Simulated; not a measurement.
# P6Sr6, PBE: a self-consistent calculation at fixed positions

Program: an electronic-structure code (development build), plane waves with its own PAW datasets. The cell is strained, with displaced atoms. It was generated, and needn't be a real material.

## Input

Lengths are in Å, energies in eV and positions fractional. Keys for the starting density, mixing and convergence are left out.

```yaml
crystal:
  lattice:
    - [4.050238, 7.331964, 0.074794]
    - [-3.927348, 7.261013, 0.199038]
    - [-0.093198, 0.118593, 5.745072]
  atoms:
    - { symbol: P, position: [0.339486, 0.333956, 0.186382] }
    - { symbol: P, position: [0.330875, 0.337212, 0.851008] }
    - { symbol: P, position: [0.642659, 0.67338, 0.186636] }
    - { symbol: P, position: [0.660239, 0.623848, 0.815081] }
    - { symbol: P, position: [0.021066, 0.998409, 0.311591] }
    - { symbol: P, position: [0.00973, 0.957367, 0.72761] }
    - { symbol: Sr, position: [0.318677, 0.678159, 0.004451] }
    - { symbol: Sr, position: [0.713575, 0.977837, 0.015399] }
    - { symbol: Sr, position: [0.023065, 0.313274, 0.975017] }
    - { symbol: Sr, position: [0.672925, 0.342322, 0.505723] }
    - { symbol: Sr, position: [0.374549, 0.979326, 0.529031] }
    - { symbol: Sr, position: [0.97498, 0.647834, 0.481557] }
kpoints:
  mp_grid: { grid: [3, 3, 3], shift: [0.0, 0.0, 0.0] }
magnetization:
  spin_polarized: false
scf:
  occupations: { method: gaussian, width: 0.2726 }
  lower_state_search: "off"
hamiltonian:
  pseudopotentials: { kind: paw }
  xc: pbe
basis:
  ecutwfc: 420
```

## Result

- Free energy: -25809.7579 eV per cell, -2150.8132 eV per atom (its zero depends on the PAW datasets)
- Energy extrapolated to zero smearing: -25809.7348 eV per cell
- Valence electrons: 90
- k-points at the start of the run: 14
- Spin: not polarised

Electrons near each atom are the smooth valence density's integral over a sphere (radii in Å: P 1.39, Sr 1.40). The spheres may overlap, only waves up to 11 Å⁻¹ are summed, and the values aren't ionic charges.

| Atom | Electrons |
|---|---|
| P 1 | 4.93 |
| P 2 | 4.96 |
| P 3 | 4.66 |
| P 4 | 4.71 |
| P 5 | 4.44 |
| P 6 | 4.50 |
| Sr 7 | 8.20 |
| Sr 8 | 8.10 |
| Sr 9 | 8.14 |
| Sr 10 | 8.06 |
| Sr 11 | 8.04 |
| Sr 12 | 8.03 |

Long-wave Fourier components of the smooth valence density, as its integral over the cell times exp(-iG·r), in electrons:

| h k l | d, Å | Re | Im |
|---|---|---|---|
| 1 1 0 | 7.291 | 0.10 | -1.02 |
| 1 0 0 | 7.051 | 0.50 | 0.81 |
| 0 1 0 | 6.943 | -0.94 | 2.34 |
| 0 0 1 | 5.740 | 5.01 | 0.78 |
| 1 1 1 | 4.600 | 1.44 | 2.86 |
| 0 1 1 | 4.530 | -1.40 | -0.59 |
| 1 0 -1 | 4.472 | -2.03 | -3.75 |
| 1 0 1 | 4.431 | -0.63 | -2.96 |
| 1 1 -1 | 4.425 | -3.39 | 1.87 |
| 0 1 -1 | 4.325 | -3.69 | -0.53 |
| 2 1 0 | 4.184 | -2.03 | 2.78 |
| 1 2 0 | 4.117 | -0.05 | 2.41 |
| 1 -1 0 | 3.987 | 0.55 | 0.93 |
| 2 2 0 | 3.646 | 1.08 | -0.74 |

This state isn't known to be the ground state.
